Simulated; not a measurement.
# Na4Ag2As2, PBE: a self-consistent calculation at fixed positions

Program: an electronic-structure code (development build), plane waves with its own PAW datasets. The cell is strained, with displaced atoms. It was generated, and needn't be a real material.

## Input

Lengths are in Å, energies in eV and positions fractional. Keys for the starting density, mixing and convergence are left out.

```yaml
crystal:
  lattice:
    - [4.42044, 3.662398, 0.00631]
    - [4.42201, -3.664273, 0.140176]
    - [-0.093158, 0.101673, -5.587127]
  atoms:
    - { symbol: Na, position: [0.703653, 0.013521, 0.704962] }
    - { symbol: Na, position: [0.290542, 0.017419, 0.185741] }
    - { symbol: Na, position: [3.0e-05, 0.631767, 0.301715] }
    - { symbol: Na, position: [0.0026, 0.349232, 0.762735] }
    - { symbol: Ag, position: [0.481648, 0.490784, 0.960433] }
    - { symbol: Ag, position: [0.521772, 0.519763, 0.440323] }
    - { symbol: As, position: [0.244009, 0.746221, 0.771757] }
    - { symbol: As, position: [0.789644, 0.113324, 0.221976] }
kpoints:
  mp_grid: { grid: [3, 3, 3], shift: [0.0, 0.5, 0.5] }
magnetization:
  spin_polarized: false
scf:
  occupations: { method: fermi_dirac }
  lower_state_search: "off"
hamiltonian:
  pseudopotentials: { kind: paw }
  xc: pbe
basis:
  ecutwfc: 420
```

## Result

- Free energy: -30840.3493 eV per cell, -3855.0437 eV per atom (its zero depends on the PAW datasets)
- Energy extrapolated to zero smearing: -30840.3486 eV per cell
- Valence electrons: 104
- k-points at the start of the run: 14
- Spin: not polarised

Electrons near each atom are the smooth valence density's integral over a sphere (radii in Å: Na 1.40, Ag 1.40, As 1.40). The spheres may overlap, only waves up to 11 Å⁻¹ are summed, and the values aren't ionic charges.

| Atom | Electrons |
|---|---|
| Na 1 | 8.31 |
| Na 2 | 8.34 |
| Na 3 | 8.30 |
| Na 4 | 8.28 |
| Ag 5 | 18.36 |
| Ag 6 | 18.09 |
| As 7 | 14.42 |
| As 8 | 13.96 |

Long-wave Fourier components of the smooth valence density, as the integral over the cell of the density times exp(-iG·r), in electrons:

| h k l | d, Å | Re | Im |
|---|---|---|---|
| 1 0 0 | 5.640 | -17.8 | -0.21 |
| 0 1 0 | 5.638 | -17.6 | 3.55 |
| 0 0 1 | 5.582 | 3.78 | -1.27 |
| 1 1 0 | 4.419 | 38.9 | 6.35 |
| 0 1 -1 | 4.068 | 10.7 | 2.03 |
| 1 0 1 | 3.981 | 9.13 | -8.56 |
| 1 0 -1 | 3.954 | -12.9 | -7.29 |
| 0 1 1 | 3.872 | -4.45 | -11.1 |
| 1 -1 0 | 3.662 | -0.56 | 10.9 |
| 1 1 -1 | 3.522 | 2.96 | -1.45 |
| 1 1 1 | 3.410 | 5.81 | 1.87 |
| 1 -1 1 | 3.114 | -13.6 | -8.10 |
| 1 -1 -1 | 3.012 | 13.0 | 8.25 |
| 2 0 0 | 2.820 | 7.18 | 2.74 |

This state isn't known to be the ground state.
